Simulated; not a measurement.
# BiS, Hartree-Fock: a self-consistent calculation at fixed positions

Program: an electronic-structure code (development build), plane waves with its own PAW datasets. The cell is a known structure type with other elements put in, at an estimated volume. It was generated, and needn't be a real material.

## Input

Lengths are in Å, energies in eV and positions fractional. Keys for the starting density, mixing and convergence are left out.

```yaml
crystal:
  lattice:
    - [0.0, 3.009343, 3.009343]
    - [3.009343, 0.0, 3.009343]
    - [3.009343, 3.009343, 0.0]
  atoms:
    - { symbol: Bi, position: [0.0, 0.0, 0.0] }
    - { symbol: S, position: [0.5, 0.5, 0.5] }
kpoints:
  mp_grid: { grid: [3, 3, 3], shift: [0, 0, 0] }
magnetization:
  spin_polarized: false
scf:
  occupations: { method: fermi_dirac, width: 0.0474 }
hamiltonian:
  pseudopotentials: { kind: paw }
  xc: hf
basis:
  ecutwfc: 420
```

## Result

The hybrid ran on the mesh above. Its free energy and density were then corrected to a 5×5×5 mesh, by adding the change that a PBE run showed between the two meshes.

- Free energy: -13146.1832 eV per cell, -6573.0916 eV per atom (its zero depends on the PAW datasets)
- Valence electrons: 21
- k-points at the start of the run: 4
- Spin: not polarised

Electrons near each atom are the smooth valence density's integral over a sphere (radii in Å: Bi 1.40, S 1.32). The spheres may overlap, only waves up to 11 Å⁻¹ are summed, and the values aren't ionic charges.

| Atom | Electrons |
|---|---|
| Bi 1 | 12.46 |
| S 2 | 5.24 |

Long-wave Fourier components of the smooth valence density, as its integral over the cell times exp(-iG·r), in electrons:

| h k l | d, Å | Re | Im |
|---|---|---|---|
| 0 0 1 | 3.475 | 5.66 | 0.00 |
| 0 1 0 | 3.475 | 5.66 | 0.00 |
| 1 0 0 | 3.475 | 5.66 | 0.00 |
| 1 1 1 | 3.475 | 5.66 | 0.00 |
| 0 1 1 | 3.009 | 10.5 | 0.00 |
| 1 0 1 | 3.009 | 10.5 | 0.00 |
| 1 1 0 | 3.009 | 10.5 | 0.00 |
| 0 1 -1 | 2.128 | 5.95 | 0.00 |
| 1 0 -1 | 2.128 | 5.95 | 0.00 |
| 1 1 2 | 2.128 | 5.95 | 0.00 |
| 1 2 1 | 2.128 | 5.95 | 0.00 |
| 1 -1 0 | 2.128 | 5.95 | 0.00 |
| 2 1 1 | 2.128 | 5.95 | 0.00 |
| 1 1 -1 | 1.815 | 3.32 | 0.00 |

A later search on this cell and these settings reached a state 225 meV per atom lower, so the state above isn't the ground state.
